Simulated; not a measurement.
# SnSe4Cu2Zn, PBE with spin-orbit coupling: a self-consistent calculation at fixed positions

Program: an electronic-structure code (development build), plane waves with its own PAW datasets. The cell is strained, with displaced atoms. It was generated, and needn't be a real material.

## Input

Lengths are in Å, energies in eV and positions fractional. Keys for the starting density, mixing and convergence are left out.

```yaml
crystal:
  lattice:
    - [-0.071387, 5.651749, -0.084089]
    - [5.628235, -0.071387, 0.050942]
    - [2.727655, 2.873984, -5.479214]
  atoms:
    - { symbol: Sn, position: [0.51341, 0.484523, 0.005363] }
    - { symbol: Se, position: [0.610676, 0.601843, 0.288377] }
    - { symbol: Se, position: [0.366616, 0.899574, 0.769698] }
    - { symbol: Se, position: [0.112952, 0.157029, 0.234609] }
    - { symbol: Se, position: [0.888335, 0.385513, 0.716] }
    - { symbol: Cu, position: [0.732858, 0.225727, 0.491944] }
    - { symbol: Cu, position: [0.240279, 0.722127, 0.535443] }
    - { symbol: Zn, position: [0.99045, 0.951712, 0.03081] }
kpoints:
  mp_grid: { grid: [4, 4, 4], shift: [0.0, 0.0, 0.0] }
magnetization:
  noncollinear: true
  spin_orbit: true
scf:
  occupations: { method: gaussian, width: 0.0156 }
hamiltonian:
  pseudopotentials: { kind: paw_fr }
  xc: pbe
basis:
  ecutwfc: 420
```

## Result

- Free energy: -44474.9299 eV per cell, -5559.3662 eV per atom (its zero depends on the PAW datasets)
- Energy extrapolated to zero smearing: -44474.9299 eV per cell
- Valence electrons: 128
- k-points at the start of the run: 36
- Spin: spinor wavefunctions, with every site's spin moment under 0.01 μB

Electrons near each atom are the smooth valence density's integral over a sphere (radii in Å: Sn 1.40, Se 1.40, Cu 1.40, Zn 1.40). The spheres may overlap, only waves up to 11 Å⁻¹ are summed, and the values aren't ionic charges.

| Atom | Electrons |
|---|---|
| Sn 1 | 12.47 |
| Se 2 | 15.26 |
| Se 3 | 15.31 |
| Se 4 | 15.31 |
| Se 5 | 15.23 |
| Cu 6 | 18.92 |
| Cu 7 | 18.63 |
| Zn 8 | 11.52 |

Long-wave Fourier components of the smooth valence density, as its integral over the cell times exp(-iG·r), in electrons:

| h k l | d, Å | Re | Im |
|---|---|---|---|
| 0 0 1 | 5.460 | -15.7 | 0.63 |
| 1 0 1 | 5.079 | 5.92 | -5.21 |
| 0 1 0 | 5.038 | -4.26 | -2.27 |
| 0 1 1 | 4.966 | -0.79 | 3.97 |
| 1 0 0 | 4.957 | -0.32 | -0.05 |
| 1 -1 0 | 4.037 | -13.6 | -1.17 |
| 1 1 1 | 3.938 | -12.7 | -5.34 |
| 1 -1 1 | 3.300 | 50.0 | -55.1 |
| 1 1 2 | 3.207 | 48.7 | 45.5 |
| 1 -1 -1 | 3.194 | 41.7 | 42.6 |
| 1 1 0 | 3.181 | 43.9 | -34.1 |
| 1 0 2 | 3.102 | -9.63 | -9.36 |
| 0 1 -1 | 3.081 | 11.2 | 0.66 |
| 0 1 2 | 3.032 | -0.66 | 2.82 |

This state isn't known to be the ground state.
